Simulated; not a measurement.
# SmPt3, r2SCAN: a self-consistent calculation at fixed positions

Program: an electronic-structure code (development build), plane waves with its own PAW datasets. The cell matches entry 2310230 of the Crystallography Open Database, at 1.013 times its volume per atom.

## Input

Lengths are in Å, energies in eV and positions fractional. Keys for the starting density, mixing and convergence are left out.

```yaml
crystal:
  lattice:
    - [4.081002, 0.0, 0.0]
    - [0.0, 4.081002, 0.0]
    - [0.0, 0.0, 4.081002]
  atoms:
    - { symbol: Sm, position: [0.0, 0.0, 0.0] }
    - { symbol: Pt, position: [0.0, 0.5, 0.5] }
    - { symbol: Pt, position: [0.5, 0.0, 0.5] }
    - { symbol: Pt, position: [0.5, 0.5, 0.0] }
kpoints:
  mp_grid: { grid: [5, 5, 5], shift: [0.0, 0.0, 0.0] }
magnetization:
  spin_polarized: false
scf:
  occupations: { method: fermi_dirac }
  lower_state_search: "off"
hamiltonian:
  pseudopotentials: { kind: paw }
  xc: r2scan
basis:
  ecutwfc: 500
```

## Result

- Free energy: -45866.8872 eV per cell, -11466.7218 eV per atom (its zero depends on the PAW datasets)
- Energy extrapolated to zero smearing: -45866.7429 eV per cell
- Valence electrons: 70
- k-points at the start of the run: 10
- Spin: not polarised

Electrons near each atom are the smooth valence density's integral over a sphere (radii in Å: Sm 1.40, Pt 1.40). The spheres may overlap, only waves up to 11 Å⁻¹ are summed, and the values aren't ionic charges.

| Atom | Electrons |
|---|---|
| Sm 1 | 13.98 |
| Pt 2 | 17.09 |
| Pt 3 | 17.09 |
| Pt 4 | 17.09 |

Long-wave Fourier components of the smooth valence density, as its integral over the cell times exp(-iG·r), in electrons:

| h k l | d, Å | Re | Im |
|---|---|---|---|
| 0 0 1 | 4.081 | -2.49 | 0.00 |
| 0 1 0 | 4.081 | -2.49 | 0.00 |
| 1 0 0 | 4.081 | -2.49 | 0.00 |
| 0 1 1 | 2.886 | -2.21 | 0.00 |
| 0 1 -1 | 2.886 | -2.21 | 0.00 |
| 1 0 1 | 2.886 | -2.21 | 0.00 |
| 1 0 -1 | 2.886 | -2.21 | 0.00 |
| 1 1 0 | 2.886 | -2.21 | 0.00 |
| 1 -1 0 | 2.886 | -2.21 | 0.00 |
| 1 1 1 | 2.356 | 31.2 | 0.00 |
| 1 1 -1 | 2.356 | 31.2 | 0.00 |
| 1 -1 1 | 2.356 | 31.2 | 0.00 |
| 1 -1 -1 | 2.356 | 31.2 | 0.00 |
| 0 0 2 | 2.041 | 25.0 | 0.00 |

A later search on this cell and these settings reached a state 30 meV per atom lower, so the state above isn't the ground state.
